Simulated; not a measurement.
# S4Tl2In2, PBE: a self-consistent calculation at fixed positions

Program: an electronic-structure code (development build), plane waves with its own PAW datasets. The cell is strained, with displaced atoms. It was generated, and needn't be a real material.

## Input

Lengths are in Å, energies in eV and positions fractional. Keys for the starting density, mixing and convergence are left out.

```yaml
crystal:
  lattice:
    - [3.765914, 0.016186, -0.05313]
    - [-1.868939, 3.31951, 0.089968]
    - [-0.206415, 0.284435, 14.698168]
  atoms:
    - { symbol: S, position: [0.315199, 0.678031, 0.60855] }
    - { symbol: S, position: [0.69106, 0.398534, 0.099842] }
    - { symbol: S, position: [0.377497, 0.673245, 0.898066] }
    - { symbol: S, position: [0.701271, 0.42657, 0.391988] }
    - { symbol: Tl, position: [0.349272, 0.664061, 0.254243] }
    - { symbol: Tl, position: [0.661473, 0.316464, 0.747154] }
    - { symbol: In, position: [0.967697, 0.951226, 0.001101] }
    - { symbol: In, position: [0.004311, 0.019664, 0.498319] }
kpoints:
  mp_grid: { grid: [6, 5, 2], shift: [0.0, 0.0, 0.0] }
magnetization:
  spin_polarized: false
scf:
  occupations: { method: gaussian, width: 0.1273 }
  lower_state_search: "off"
hamiltonian:
  pseudopotentials: { kind: paw }
  xc: pbe
basis:
  ecutwfc: 420
```

## Result

- Free energy: -37695.4345 eV per cell, -4711.9293 eV per atom (its zero depends on the PAW datasets)
- Energy extrapolated to zero smearing: -37695.4334 eV per cell
- Valence electrons: 76
- k-points at the start of the run: 32
- Spin: not polarised

Electrons near each atom are the smooth valence density's integral over a sphere (radii in Å: S 1.32, Tl 1.40, In 1.40). The spheres may overlap, only waves up to 11 Å⁻¹ are summed, and the values aren't ionic charges.

| Atom | Electrons |
|---|---|
| S 1 | 5.28 |
| S 2 | 5.38 |
| S 3 | 5.32 |
| S 4 | 5.32 |
| Tl 5 | 11.22 |
| Tl 6 | 11.20 |
| In 7 | 11.51 |
| In 8 | 11.33 |

Long-wave Fourier components of the smooth valence density, as the integral over the cell of the density times exp(-iG·r), in electrons:

| h k l | d, Å | Re | Im |
|---|---|---|---|
| 0 0 1 | 14.686 | -0.21 | -0.13 |
| 0 0 2 | 7.343 | 5.64 | 0.30 |
| 0 0 3 | 4.895 | 2.43 | -0.61 |
| 0 0 4 | 3.671 | 21.7 | -0.27 |
| 0 1 0 | 3.326 | 0.65 | 3.38 |
| 1 0 0 | 3.289 | 2.09 | 2.55 |
| 0 1 1 | 3.271 | 8.00 | 5.17 |
| 1 -1 0 | 3.263 | 4.65 | -0.11 |
| 0 1 -1 | 3.217 | -8.20 | 0.85 |
| 1 -1 -1 | 3.215 | -5.61 | 1.16 |
| 1 0 -1 | 3.214 | 5.02 | 2.92 |
| 1 0 1 | 3.206 | -6.94 | 1.78 |
| 1 -1 1 | 3.157 | 6.98 | -3.44 |
| 0 1 2 | 3.074 | 18.8 | 1.83 |

This state isn't known to be the ground state.
